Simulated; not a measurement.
# BAu3Sr, r2SCAN: a self-consistent calculation at fixed positions

Program: an electronic-structure code (development build), plane waves with its own PAW datasets. The cell is a known structure type with other elements put in, at an estimated volume. It was generated, and needn't be a real material.

## Input

Lengths are in Å, energies in eV and positions fractional. Keys for the starting density, mixing and convergence are left out.

```yaml
crystal:
  lattice:
    - [4.487545, 0.0, 0.0]
    - [0.0, 4.487545, 0.0]
    - [0.0, 0.0, 4.487545]
  atoms:
    - { symbol: B, position: [0.5, 0.5, 0.5] }
    - { symbol: Au, position: [0.0, 0.5, 0.5] }
    - { symbol: Au, position: [0.5, 0.0, 0.5] }
    - { symbol: Au, position: [0.5, 0.5, 0.0] }
    - { symbol: Sr, position: [0.0, 0.0, 0.0] }
kpoints:
  mp_grid: { grid: [4, 4, 4], shift: [0.0, 0.0, 0.0] }
magnetization:
  spin_polarized: false
scf:
  occupations: { method: fermi_dirac }
  lower_state_search: "off"
hamiltonian:
  pseudopotentials: { kind: paw }
  xc: r2scan
basis:
  ecutwfc: 500
```

## Result

- Free energy: -43203.6079 eV per cell, -8640.7216 eV per atom (its zero depends on the PAW datasets)
- Energy extrapolated to zero smearing: -43203.5932 eV per cell
- Valence electrons: 70
- k-points at the start of the run: 10
- Spin: not polarised

Electrons near each atom are the smooth valence density's integral over a sphere (radii in Å: B 1.15, Au 1.40, Sr 1.40). The spheres may overlap, only waves up to 11 Å⁻¹ are summed, and the values aren't ionic charges.

| Atom | Electrons |
|---|---|
| B 1 | 2.96 |
| Au 2 | 18.00 |
| Au 3 | 18.00 |
| Au 4 | 18.00 |
| Sr 5 | 8.11 |

Long-wave Fourier components of the smooth valence density, as its integral over the cell times exp(-iG·r), in electrons:

| h k l | d, Å | Re | Im |
|---|---|---|---|
| 0 0 1 | 4.487 | -10.6 | 0.00 |
| 0 1 0 | 4.487 | -10.6 | 0.00 |
| 1 0 0 | 4.487 | -10.6 | 0.00 |
| 0 1 1 | 3.173 | -5.95 | 0.00 |
| 0 1 -1 | 3.173 | -5.95 | 0.00 |
| 1 0 1 | 3.173 | -5.95 | 0.00 |
| 1 0 -1 | 3.173 | -5.95 | 0.00 |
| 1 1 0 | 3.173 | -5.95 | 0.00 |
| 1 -1 0 | 3.173 | -5.95 | 0.00 |
| 1 1 1 | 2.591 | 33.2 | 0.00 |
| 1 1 -1 | 2.591 | 33.2 | 0.00 |
| 1 -1 1 | 2.591 | 33.2 | 0.00 |
| 1 -1 -1 | 2.591 | 33.2 | 0.00 |
| 0 0 2 | 2.244 | 28.9 | 0.00 |

This state isn't known to be the ground state.
